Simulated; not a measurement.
# Si10Y5, r2SCAN: a self-consistent calculation at fixed positions

Program: an electronic-structure code (development build), plane waves with its own PAW datasets. The cell is a slab in vacuum. It was generated, and needn't be a real material.

## Input

Lengths are in Å, energies in eV and positions fractional. Keys for the starting density, mixing and convergence are left out.

```yaml
crystal:
  lattice:
    - [4.187849, 0.0, 0.0]
    - [0.00217, 3.86795, 0.0]
    - [0.0, 0.0, 32.68954555]
  atoms:
    - { symbol: Si, position: [0.524864, 0.760014, 0.26002197] }
    - { symbol: Si, position: [0.457847, 0.258554, 0.35881938] }
    - { symbol: Si, position: [0.480325, 0.757008, 0.46328931] }
    - { symbol: Si, position: [0.471062, 0.262656, 0.56327497] }
    - { symbol: Si, position: [0.481198, 0.759075, 0.66799132] }
    - { symbol: Si, position: [0.494511, 0.784086, 0.33122714] }
    - { symbol: Si, position: [0.5109, 0.235357, 0.42557218] }
    - { symbol: Si, position: [0.508602, 0.766291, 0.53626012] }
    - { symbol: Si, position: [0.514587, 0.229205, 0.63878258] }
    - { symbol: Si, position: [0.475223, 0.728477, 0.73997803] }
    - { symbol: "Y", position: [0.01636, 0.277916, 0.29660586] }
    - { symbol: "Y", position: [0.995344, 0.760235, 0.3934263] }
    - { symbol: "Y", position: [0.979302, 0.220827, 0.50168429] }
    - { symbol: "Y", position: [0.955212, 0.76791, 0.60272583] }
    - { symbol: "Y", position: [0.964085, 0.198722, 0.701977] }
kpoints:
  mp_grid: { grid: [4, 5, 1], shift: [0.0, 0.0, 0.0] }
magnetization:
  spin_polarized: false
scf:
  occupations: { method: cold, width: 0.2953 }
  lower_state_search: "off"
hamiltonian:
  pseudopotentials: { kind: paw }
  xc: r2scan
efield:
  axis: 3
  dipole_correction: true
basis:
  ecutwfc: 500
```

## Result

- Free energy: -25693.1123 eV per cell, -1712.8742 eV per atom (its zero depends on the PAW datasets)
- Energy extrapolated to zero smearing: -25693.0964 eV per cell
- Valence electrons: 95
- k-points at the start of the run: 11
- Spin: not polarised

Electrons near each atom are the smooth valence density's integral over a sphere (radii in Å: Si 1.40, Y 1.40). The spheres may overlap, only waves up to 11 Å⁻¹ are summed, and the values aren't ionic charges.

| Atom | Electrons |
|---|---|
| Si 1 | 3.14 |
| Si 2 | 4.16 |
| Si 3 | 3.69 |
| Si 4 | 3.95 |
| Si 5 | 3.99 |
| Si 6 | 4.06 |
| Si 7 | 3.83 |
| Si 8 | 4.00 |
| Si 9 | 3.95 |
| Si 10 | 3.10 |
| Y 11 | 8.90 |
| Y 12 | 8.98 |
| Y 13 | 8.95 |
| Y 14 | 8.97 |
| Y 15 | 8.89 |

Long-wave Fourier components of the smooth valence density, as its integral over the cell times exp(-iG·r), in electrons:

| h k l | d, Å | Re | Im |
|---|---|---|---|
| 0 0 1 | 32.690 | -58.9 | -0.43 |
| 0 0 2 | 16.345 | -2.81 | 0.07 |
| 0 0 3 | 10.896 | 21.1 | 0.81 |
| 0 0 4 | 8.172 | 0.20 | -1.46 |
| 0 0 5 | 6.538 | -11.7 | 1.80 |
| 0 0 6 | 5.448 | 0.18 | -2.09 |
| 0 0 7 | 4.670 | 7.47 | 2.07 |
| 1 0 0 | 4.188 | 14.3 | 2.96 |
| 1 0 1 | 4.154 | -12.5 | -2.46 |
| 1 0 -1 | 4.154 | -6.50 | -1.98 |
| 0 0 8 | 4.086 | 3.40 | -1.28 |
| 1 0 2 | 4.057 | 2.97 | 0.81 |
| 1 0 -2 | 4.057 | -3.62 | 0.71 |
| 1 0 3 | 3.909 | 4.00 | 0.54 |

This state isn't known to be the ground state.
